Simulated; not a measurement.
# TlC4H12, a composed functional: a self-consistent calculation at fixed positions

Program: an electronic-structure code (development build), plane waves with its own PAW datasets. The system is an isolated atom, molecule or cluster in a periodic box.

## Input

Lengths are in Å, energies in eV and positions fractional. Keys for the starting density, mixing and convergence are left out.

```yaml
crystal:
  lattice:
    - [12.385596, 0.0, 0.0]
    - [0.0, 12.385596, 0.0]
    - [0.0, 0.0, 12.385596]
  atoms:
    - { symbol: Tl, position: [0.5, 0.5, 0.5] }
    - { symbol: C, position: [0.600743978, 0.600743978, 0.600743978] }
    - { symbol: H, position: [0.583595851, 0.583595851, 0.685342105] }
    - { symbol: H, position: [0.685342105, 0.583595851, 0.583595851] }
    - { symbol: H, position: [0.583595851, 0.685342105, 0.583595851] }
    - { symbol: C, position: [0.600743978, 0.399256022, 0.399256022] }
    - { symbol: H, position: [0.651426687, 0.348573313, 0.450319567] }
    - { symbol: H, position: [0.549680433, 0.348573313, 0.348573313] }
    - { symbol: H, position: [0.651426687, 0.450319567, 0.348573313] }
    - { symbol: C, position: [0.399256022, 0.600743978, 0.399256022] }
    - { symbol: H, position: [0.348573313, 0.651426687, 0.450319567] }
    - { symbol: H, position: [0.450319567, 0.651426687, 0.348573313] }
    - { symbol: H, position: [0.348573313, 0.549680433, 0.348573313] }
    - { symbol: C, position: [0.399256022, 0.399256022, 0.600743978] }
    - { symbol: H, position: [0.416404149, 0.416404149, 0.685342105] }
    - { symbol: H, position: [0.314657895, 0.416404149, 0.583595851] }
    - { symbol: H, position: [0.416404149, 0.314657895, 0.583595851] }
kpoints:
  mp_grid: { grid: [1, 1, 1], shift: [0.0, 0.0, 0.0] }
magnetization:
  spin_polarized: true
scf:
  occupations: { method: fermi_dirac, width: 0.0855 }
hamiltonian:
  pseudopotentials: { kind: paw }
  xc: { exchange: { rpw86: 0.76, rpbe: 0.24 }, correlation: pbesol }
basis:
  ecutwfc: 420
```

## Result

- Free energy: -12738.1064 eV per cell, -749.3004 eV per atom (its zero depends on the PAW datasets)
- Energy extrapolated to zero smearing: -12738.0217 eV per cell
- Valence electrons: 41
- k-points at the start of the run: 1
- Spin: collinear
- Total spin moment of the cell: about 1.0 μB

Electrons near each atom are the smooth valence density's integral over a sphere (radii in Å: Tl 1.40, C 1.06, H 0.66). The spheres may overlap, only waves up to 11 Å⁻¹ are summed, and the values aren't ionic charges. The spin moments are the program's own, from other spheres that don't overlap.

| Atom | Electrons | Spin moment, μB |
|---|---|---|
| Tl 1 | 11.71 | 0.06 |
| C 2 | 4.40 | 0.04 |
| H 3 | 0.87 | 0.00 |
| H 4 | 0.87 | 0.00 |
| H 5 | 0.87 | 0.00 |
| C 6 | 4.40 | 0.04 |
| H 7 | 0.87 | 0.00 |
| H 8 | 0.87 | 0.00 |
| H 9 | 0.87 | 0.00 |
| C 10 | 4.40 | 0.04 |
| H 11 | 0.87 | 0.00 |
| H 12 | 0.87 | 0.00 |
| H 13 | 0.87 | 0.00 |
| C 14 | 4.40 | 0.04 |
| H 15 | 0.87 | 0.00 |
| H 16 | 0.87 | 0.00 |
| H 17 | 0.87 | 0.00 |

Long-wave Fourier components of the smooth valence density, as its integral over the cell times exp(-iG·r), in electrons:

| h k l | d, Å | Re | Im |
|---|---|---|---|
| 0 0 1 | 12.386 | -33.2 | -0.02 |
| 0 1 0 | 12.386 | -33.2 | 0.00 |
| 1 0 0 | 12.386 | -33.2 | 0.00 |
| 0 1 1 | 8.758 | 27.2 | 0.00 |
| 0 1 -1 | 8.758 | 27.2 | 0.00 |
| 1 0 1 | 8.758 | 27.2 | 0.00 |
| 1 0 -1 | 8.758 | 27.2 | 0.00 |
| 1 1 0 | 8.758 | 27.2 | 0.00 |
| 1 -1 0 | 8.758 | 27.2 | 0.00 |
| 1 1 1 | 7.151 | -22.6 | -5.48 |
| 1 1 -1 | 7.151 | -22.6 | 5.48 |
| 1 -1 1 | 7.151 | -22.5 | 5.57 |
| 1 -1 -1 | 7.151 | -22.5 | -5.57 |
| 0 0 2 | 6.193 | 16.0 | 0.03 |

This state isn't known to be the ground state.
